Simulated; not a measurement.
# O6Na4K2B2, r2SCAN: a self-consistent calculation at fixed positions

Program: an electronic-structure code (development build), plane waves with its own PAW datasets. The cell is strained, with displaced atoms. It was generated, and needn't be a real material.

## Input

Lengths are in Å, energies in eV and positions fractional. Keys for the starting density, mixing and convergence are left out.

```yaml
crystal:
  lattice:
    - [5.851774, 0.053453, -0.034164]
    - [0.049585, 5.46997, -0.013652]
    - [-0.031499, -0.01357, 5.420618]
  atoms:
    - { symbol: O, position: [0.216537, 0.738514, 0.057828] }
    - { symbol: O, position: [0.745017, 0.282016, 0.968665] }
    - { symbol: Na, position: [0.482414, 0.749507, 0.348045] }
    - { symbol: Na, position: [0.014911, 0.738194, 0.380552] }
    - { symbol: Na, position: [0.981969, 0.246917, 0.624556] }
    - { symbol: Na, position: [0.526762, 0.247033, 0.626564] }
    - { symbol: O, position: [0.237852, 0.966085, 0.671889] }
    - { symbol: O, position: [0.20691, 0.53767, 0.631876] }
    - { symbol: O, position: [0.757336, 0.053834, 0.351256] }
    - { symbol: O, position: [0.745595, 0.440372, 0.36808] }
    - { symbol: K, position: [0.779782, 0.766759, 0.933086] }
    - { symbol: K, position: [0.249842, 0.265333, 0.087772] }
    - { symbol: B, position: [0.266647, 0.729852, 0.810232] }
    - { symbol: B, position: [0.781478, 0.24968, 0.207202] }
kpoints:
  mp_grid: { grid: [3, 4, 4], shift: [0.5, 0.0, 0.5] }
magnetization:
  spin_polarized: false
scf:
  occupations: { method: fermi_dirac }
  lower_state_search: "off"
hamiltonian:
  pseudopotentials: { kind: paw }
  xc: r2scan
basis:
  ecutwfc: 500
```

## Result

- Free energy: -12775.8389 eV per cell, -912.5599 eV per atom (its zero depends on the PAW datasets)
- Energy extrapolated to zero smearing: -12775.8389 eV per cell
- Valence electrons: 96
- k-points at the start of the run: 24
- Spin: not polarised

Electrons near each atom are the smooth valence density's integral over a sphere (radii in Å: O 0.95, Na 1.40, K 1.40, B 1.15). The spheres may overlap, only waves up to 11 Å⁻¹ are summed, and the values aren't ionic charges.

| Atom | Electrons |
|---|---|
| O 1 | 5.89 |
| O 2 | 5.93 |
| Na 3 | 8.51 |
| Na 4 | 8.79 |
| Na 5 | 8.82 |
| Na 6 | 8.59 |
| O 7 | 5.79 |
| O 8 | 5.83 |
| O 9 | 5.96 |
| O 10 | 5.94 |
| K 11 | 7.90 |
| K 12 | 7.89 |
| B 13 | 4.59 |
| B 14 | 5.88 |

Long-wave Fourier components of the smooth valence density, as its integral over the cell times exp(-iG·r), in electrons:

| h k l | d, Å | Re | Im |
|---|---|---|---|
| 1 0 0 | 5.851 | 4.85 | 0.85 |
| 0 1 0 | 5.469 | -1.98 | -1.43 |
| 0 0 1 | 5.420 | -10.5 | -2.01 |
| 1 1 0 | 4.032 | 9.95 | 2.99 |
| 1 0 -1 | 3.999 | -9.08 | -2.68 |
| 1 -1 0 | 3.960 | -12.0 | -1.62 |
| 1 0 1 | 3.953 | 8.07 | 1.07 |
| 0 1 -1 | 3.859 | -10.8 | 0.75 |
| 0 1 1 | 3.841 | 11.3 | 3.37 |
| 1 1 -1 | 3.253 | -4.28 | 1.73 |
| 1 1 1 | 3.217 | -4.35 | -0.67 |
| 1 -1 -1 | 3.204 | 3.20 | -1.09 |
| 1 -1 1 | 3.191 | 8.84 | -0.63 |
| 2 0 0 | 2.925 | -12.3 | -2.99 |

This state isn't known to be the ground state.
